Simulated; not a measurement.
# Cr2Co2As2, r2SCAN: a self-consistent calculation at fixed positions

Program: an electronic-structure code (development build), plane waves with its own PAW datasets. The cell is a known structure type with other elements put in, at an estimated volume. It was generated, and needn't be a real material.

## Input

Lengths are in Å, energies in eV and positions fractional. Keys for the starting density, mixing and convergence are left out.

```yaml
crystal:
  lattice:
    - [3.58499685, 0.0, 0.0]
    - [0.0, 3.58499685, 0.0]
    - [0.0, 0.0, 6.24436793]
  atoms:
    - { symbol: Cr, position: [0.0, 0.5, 0.351] }
    - { symbol: Cr, position: [0.5, 0.0, 0.649] }
    - { symbol: Co, position: [0.0, 0.0, 0.0] }
    - { symbol: Co, position: [0.5, 0.5, 0.0] }
    - { symbol: As, position: [0.0, 0.5, 0.727] }
    - { symbol: As, position: [0.5, 0.0, 0.273] }
kpoints:
  mp_grid: { grid: [5, 5, 3], shift: [0.0, 0.0, 0.0] }
magnetization:
  spin_polarized: false
scf:
  occupations: { method: tetrahedron }
  lower_state_search: "off"
hamiltonian:
  pseudopotentials: { kind: paw }
  xc: r2scan
basis:
  ecutwfc: 500
```

## Result

- Free energy: -26756.1463 eV per cell, -4459.3577 eV per atom (its zero depends on the PAW datasets)
- Valence electrons: 92
- k-points at the start of the run: 12
- Spin: not polarised

Electrons near each atom are the smooth valence density's integral over a sphere (radii in Å: Cr 1.40, Co 1.39, As 1.40). The spheres may overlap, only waves up to 11 Å⁻¹ are summed, and the values aren't ionic charges.

| Atom | Electrons |
|---|---|
| Cr 1 | 13.41 |
| Cr 2 | 13.41 |
| Co 3 | 16.98 |
| Co 4 | 16.98 |
| As 5 | 14.60 |
| As 6 | 14.60 |

Long-wave Fourier components of the smooth valence density, as the integral over the cell of the density times exp(-iG·r), in electrons:

| h k l | d, Å | Re | Im |
|---|---|---|---|
| 0 0 1 | 6.244 | 12.7 | 0.00 |
| 0 0 2 | 3.122 | 0.43 | 0.00 |
| 0 1 1 | 3.109 | 0.00 | -4.87 |
| 0 1 -1 | 3.109 | 0.00 | 4.87 |
| 1 0 1 | 3.109 | 0.00 | 4.87 |
| 1 0 -1 | 3.109 | 0.00 | -4.87 |
| 1 1 0 | 2.535 | -11.5 | 0.00 |
| 1 -1 0 | 2.535 | -11.5 | 0.00 |
| 0 1 2 | 2.354 | 0.00 | -9.91 |
| 0 1 -2 | 2.354 | 0.00 | 9.91 |
| 1 0 2 | 2.354 | 0.00 | 9.91 |
| 1 0 -2 | 2.354 | 0.00 | -9.91 |
| 1 1 1 | 2.349 | 33.4 | 0.00 |
| 1 1 -1 | 2.349 | 33.4 | 0.00 |

This state isn't known to be the ground state. Spin polarisation was switched off, and a magnetic state may lie much lower.
